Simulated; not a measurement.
# K4Ag2As2F, a composed functional: a self-consistent calculation at fixed positions

Program: an electronic-structure code (development build), plane waves with its own PAW datasets. The cell is a crystal's, with a point defect. It was generated, and needn't be a real material.

## Input

Lengths are in Å, energies in eV and positions fractional. Keys for the starting density, mixing and convergence are left out.

```yaml
crystal:
  lattice:
    - [5.025734, 3.974109, 0.002815]
    - [5.028486, -3.97759, -0.001254]
    - [-0.000938, -0.003093, -6.041872]
  atoms:
    - { symbol: K, position: [0.700811, 0.954374, 0.793546] }
    - { symbol: K, position: [0.305632, 0.04595, 0.274076] }
    - { symbol: K, position: [0.987743, 0.658334, 0.233236] }
    - { symbol: K, position: [0.056787, 0.289991, 0.716689] }
    - { symbol: Ag, position: [0.516102, 0.489473, 0.007319] }
    - { symbol: Ag, position: [0.526432, 0.506984, 0.506755] }
    - { symbol: As, position: [0.253193, 0.756523, 0.793726] }
    - { symbol: As, position: [0.744628, 0.219118, 0.24879] }
    - { symbol: F, position: [0.069996, 0.868818, 0.967779] }
kpoints:
  mp_grid: { grid: [3, 3, 3], shift: [0.5, 0.5, 0.5] }
magnetization:
  spin_polarized: false
scf:
  occupations: { method: fermi_dirac }
  lower_state_search: "off"
hamiltonian:
  pseudopotentials: { kind: paw }
  xc: { exchange: r2scan, correlation: pbesol }
total_charge: -1
basis:
  ecutwfc: 500
```

## Result

- Free energy: -31953.4873 eV per cell, -3550.3875 eV per atom (its zero depends on the PAW datasets)
- Energy extrapolated to zero smearing: -31953.4772 eV per cell
- Valence electrons: 112
- k-points at the start of the run: 14
- Spin: not polarised

Electrons near each atom are the smooth valence density's integral over a sphere (radii in Å: K 1.40, Ag 1.40, As 1.40, F 0.96). The spheres may overlap, only waves up to 11 Å⁻¹ are summed, and the values aren't ionic charges.

| Atom | Electrons |
|---|---|
| K 1 | 7.89 |
| K 2 | 7.87 |
| K 3 | 7.93 |
| K 4 | 7.86 |
| Ag 5 | 18.21 |
| Ag 6 | 18.13 |
| As 7 | 15.28 |
| As 8 | 14.21 |
| F 9 | 7.00 |

Long-wave Fourier components of the smooth valence density, as its integral over the cell times exp(-iG·r), in electrons:

| h k l | d, Å | Re | Im |
|---|---|---|---|
| 0 1 0 | 6.239 | -18.2 | 3.71 |
| 1 0 0 | 6.235 | -19.2 | 0.02 |
| 0 0 1 | 6.042 | 10.3 | 0.35 |
| 1 1 0 | 5.027 | 47.6 | 0.54 |
| 0 1 1 | 4.342 | -12.0 | 9.19 |
| 1 0 -1 | 4.341 | -10.9 | -4.72 |
| 0 1 -1 | 4.339 | 22.1 | 7.84 |
| 1 0 1 | 4.337 | 20.0 | -2.61 |
| 1 -1 0 | 3.976 | 4.79 | -7.51 |
| 1 1 -1 | 3.865 | 5.82 | 6.94 |
| 1 1 1 | 3.864 | 12.0 | 9.60 |
| 1 -1 -1 | 3.323 | 16.0 | -9.14 |
| 1 -1 1 | 3.320 | -19.4 | -1.18 |
| 0 2 0 | 3.119 | 7.74 | 0.68 |

This state isn't known to be the ground state.
